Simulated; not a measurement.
# HF2Na, PBE: a self-consistent calculation at fixed positions

Program: an electronic-structure code (development build), plane waves with its own PAW datasets. The cell is strained, with displaced atoms. It was generated, and needn't be a real material.

## Input

Lengths are in Å, energies in eV and positions fractional. Keys for the starting density, mixing and convergence are left out.

```yaml
crystal:
  lattice:
    - [1.741908, 3.011631, 0.006245]
    - [-1.747112, 3.014635, 0.014575]
    - [-0.009256, -1.992893, 4.592604]
  atoms:
    - { symbol: H, position: [0.488105, 0.475012, 0.498658] }
    - { symbol: F, position: [0.385125, 0.420731, 0.245105] }
    - { symbol: F, position: [0.58734, 0.587804, 0.734339] }
    - { symbol: Na, position: [0.990082, 0.024072, 0.006009] }
kpoints:
  mp_grid: { grid: [6, 6, 4], shift: [0.5, 0.0, 0.5] }
magnetization:
  spin_polarized: false
scf:
  occupations: { method: gaussian, width: 0.0101 }
  lower_state_search: "off"
hamiltonian:
  pseudopotentials: { kind: paw }
  xc: pbe
basis:
  ecutwfc: 420
```

## Result

- Free energy: -3122.4097 eV per cell, -780.6024 eV per atom (its zero depends on the PAW datasets)
- Energy extrapolated to zero smearing: -3122.4097 eV per cell
- Valence electrons: 24
- k-points at the start of the run: 72
- Spin: not polarised

Electrons near each atom are the smooth valence density's integral over a sphere (radii in Å: H 0.66, F 0.96, Na 1.40). The spheres may overlap, only waves up to 11 Å⁻¹ are summed, and the values aren't ionic charges.

| Atom | Electrons |
|---|---|
| H 1 | 0.94 |
| F 2 | 6.78 |
| F 3 | 6.79 |
| Na 4 | 8.38 |

Long-wave Fourier components of the smooth valence density, as its integral over the cell times exp(-iG·r), in electrons:

| h k l | d, Å | Re | Im |
|---|---|---|---|
| 0 0 1 | 4.599 | 6.55 | -0.34 |
| 0 1 0 | 2.956 | -3.38 | -0.82 |
| 1 0 0 | 2.947 | -2.61 | -0.39 |
| 1 1 -1 | 2.939 | -3.99 | -0.38 |
| 1 1 0 | 2.768 | 11.0 | -0.22 |
| 1 0 -1 | 2.765 | 13.4 | 0.81 |
| 0 1 -1 | 2.760 | 12.4 | -1.20 |
| 0 0 2 | 2.300 | -2.97 | -1.63 |
| 0 1 1 | 2.282 | 1.78 | -1.22 |
| 1 0 1 | 2.270 | 1.08 | -0.60 |
| 1 1 -2 | 2.262 | 3.11 | 0.19 |
| 1 1 1 | 2.042 | 12.5 | 0.18 |
| 1 0 -2 | 2.037 | 11.3 | 0.46 |
| 0 1 -2 | 2.030 | 11.8 | -1.49 |

This state isn't known to be the ground state.
